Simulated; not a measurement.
# Br8Ta4, a composed functional: a self-consistent calculation at fixed positions

Program: an electronic-structure code (development build), plane waves with its own PAW datasets. The cell is a known structure type with other elements put in, then strained and with its atoms displaced. It was generated, and needn't be a real material.

## Input

Lengths are in Å, energies in eV and positions fractional. Keys for the starting density, mixing and convergence are left out.

```yaml
crystal:
  lattice:
    - [6.126423, 0.002537, -0.011995]
    - [-3.061014, 5.273497, 0.038942]
    - [-0.019636, 0.062271, 10.046357]
  atoms:
    - { symbol: Br, position: [0.839945, 0.678066, 0.264732] }
    - { symbol: Br, position: [0.164441, 0.848371, 0.754005] }
    - { symbol: Br, position: [0.338122, 0.174172, 0.251577] }
    - { symbol: Br, position: [0.165691, 0.340405, 0.748727] }
    - { symbol: Br, position: [0.83262, 0.164174, 0.231717] }
    - { symbol: Br, position: [0.661318, 0.823577, 0.757328] }
    - { symbol: Ta, position: [0.328779, 0.648042, 0.060725] }
    - { symbol: Ta, position: [0.677545, 0.325676, 0.556432] }
    - { symbol: Ta, position: [0.360966, 0.687936, 0.422997] }
    - { symbol: Ta, position: [0.652877, 0.328404, 0.940248] }
    - { symbol: Br, position: [0.980549, 0.972013, 0.007339] }
    - { symbol: Br, position: [0.008914, 0.026231, 0.480524] }
kpoints:
  mp_grid: { grid: [4, 4, 2], shift: [0.0, 0.5, 0.5] }
magnetization:
  spin_polarized: false
scf:
  occupations: { method: fermi_dirac }
  lower_state_search: "off"
hamiltonian:
  pseudopotentials: { kind: paw }
  xc: { exchange: rpbe, correlation: lda }
basis:
  ecutwfc: 420
```

## Result

- Free energy: -62732.1359 eV per cell, -5227.6780 eV per atom (its zero depends on the PAW datasets)
- Energy extrapolated to zero smearing: -62731.8159 eV per cell
- Valence electrons: 108
- k-points at the start of the run: 16
- Spin: not polarised

Electrons near each atom are the smooth valence density's integral over a sphere (radii in Å: Br 1.40, Ta 1.40). The spheres may overlap, only waves up to 11 Å⁻¹ are summed, and the values aren't ionic charges.

| Atom | Electrons |
|---|---|
| Br 1 | 6.05 |
| Br 2 | 6.01 |
| Br 3 | 6.05 |
| Br 4 | 6.01 |
| Br 5 | 6.05 |
| Br 6 | 6.02 |
| Ta 7 | 10.54 |
| Ta 8 | 10.53 |
| Ta 9 | 10.54 |
| Ta 10 | 10.53 |
| Br 11 | 6.06 |
| Br 12 | 6.05 |

Long-wave Fourier components of the smooth valence density, as its integral over the cell times exp(-iG·r), in electrons:

| h k l | d, Å | Re | Im |
|---|---|---|---|
| 0 0 1 | 10.046 | 0.96 | -2.50 |
| 1 0 0 | 5.300 | -5.49 | 0.97 |
| 1 -1 0 | 5.296 | -2.79 | 1.23 |
| 0 1 0 | 5.274 | -3.17 | -0.26 |
| 0 0 2 | 5.023 | 6.52 | 2.85 |
| 1 -1 -1 | 4.703 | -3.43 | 0.63 |
| 0 1 1 | 4.694 | 2.74 | 0.20 |
| 1 0 1 | 4.693 | -3.59 | -0.69 |
| 1 0 -1 | 4.682 | 3.70 | -1.14 |
| 1 -1 1 | 4.666 | 5.61 | -0.70 |
| 0 1 -1 | 4.646 | -5.71 | 0.95 |
| 1 -1 -2 | 3.662 | -8.41 | -1.96 |
| 0 1 2 | 3.660 | -9.90 | -1.05 |
| 1 0 2 | 3.651 | -7.10 | 0.14 |

This state isn't known to be the ground state.
